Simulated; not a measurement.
# Tl2Yb2Sb2, r2SCAN: a self-consistent calculation at fixed positions

Program: an electronic-structure code (development build), plane waves with its own PAW datasets. The cell is a known structure type with other elements put in, then strained and with its atoms displaced. It was generated, and needn't be a real material.

## Input

Lengths are in Å, energies in eV and positions fractional. Keys for the starting density, mixing and convergence are left out.

```yaml
crystal:
  lattice:
    - [4.916639, -0.040581, 0.075519]
    - [-2.493464, 4.173858, -0.037741]
    - [0.125863, 3.6e-05, 8.202127]
  atoms:
    - { symbol: Tl, position: [0.26619, 0.629516, 0.042371] }
    - { symbol: Tl, position: [0.644045, 0.324089, 0.520951] }
    - { symbol: Yb, position: [0.990052, 0.986104, 0.259548] }
    - { symbol: Yb, position: [0.015534, 0.08799, 0.773082] }
    - { symbol: Sb, position: [0.32846, 0.665898, 0.439923] }
    - { symbol: Sb, position: [0.740559, 0.364721, 0.986781] }
kpoints:
  mp_grid: { grid: [4, 4, 3], shift: [0.0, 0.0, 0.5] }
magnetization:
  spin_polarized: false
scf:
  occupations: { method: fermi_dirac }
  lower_state_search: standard
hamiltonian:
  pseudopotentials: { kind: paw }
  xc: r2scan
basis:
  ecutwfc: 500
```

## Result

- Free energy: -63526.8134 eV per cell, -10587.8022 eV per atom (its zero depends on the PAW datasets)
- Energy extrapolated to zero smearing: -63526.7407 eV per cell
- Valence electrons: 104
- k-points at the start of the run: 26
- Spin: not polarised

Electrons near each atom are the smooth valence density's integral over a sphere (radii in Å: Tl 1.40, Yb 1.40, Sb 1.40). The spheres may overlap, only waves up to 11 Å⁻¹ are summed, and the values aren't ionic charges.

| Atom | Electrons |
|---|---|
| Tl 1 | 11.71 |
| Tl 2 | 11.45 |
| Yb 3 | 22.04 |
| Yb 4 | 22.01 |
| Sb 5 | 13.23 |
| Sb 6 | 13.48 |

Long-wave Fourier components of the smooth valence density, as its integral over the cell times exp(-iG·r), in electrons:

| h k l | d, Å | Re | Im |
|---|---|---|---|
| 0 0 1 | 8.199 | 2.49 | -5.70 |
| 1 -1 0 | 4.261 | 12.7 | 8.35 |
| 1 0 0 | 4.199 | 25.7 | -1.22 |
| 0 1 0 | 4.153 | 12.0 | -8.73 |
| 0 0 2 | 4.100 | -1.79 | 10.2 |
| 1 -1 1 | 3.822 | -4.69 | -0.25 |
| 1 0 1 | 3.778 | 5.49 | 5.01 |
| 1 -1 -1 | 3.741 | -0.96 | -0.88 |
| 0 1 1 | 3.705 | 15.1 | -4.72 |
| 0 1 -1 | 3.704 | -20.4 | -3.83 |
| 1 0 -1 | 3.698 | 14.3 | 2.85 |
| 1 -1 2 | 2.994 | -51.9 | -3.61 |
| 1 0 2 | 2.973 | -37.9 | 8.09 |
| 0 1 2 | 2.918 | -45.8 | 9.31 |

This state isn't known to be the ground state.
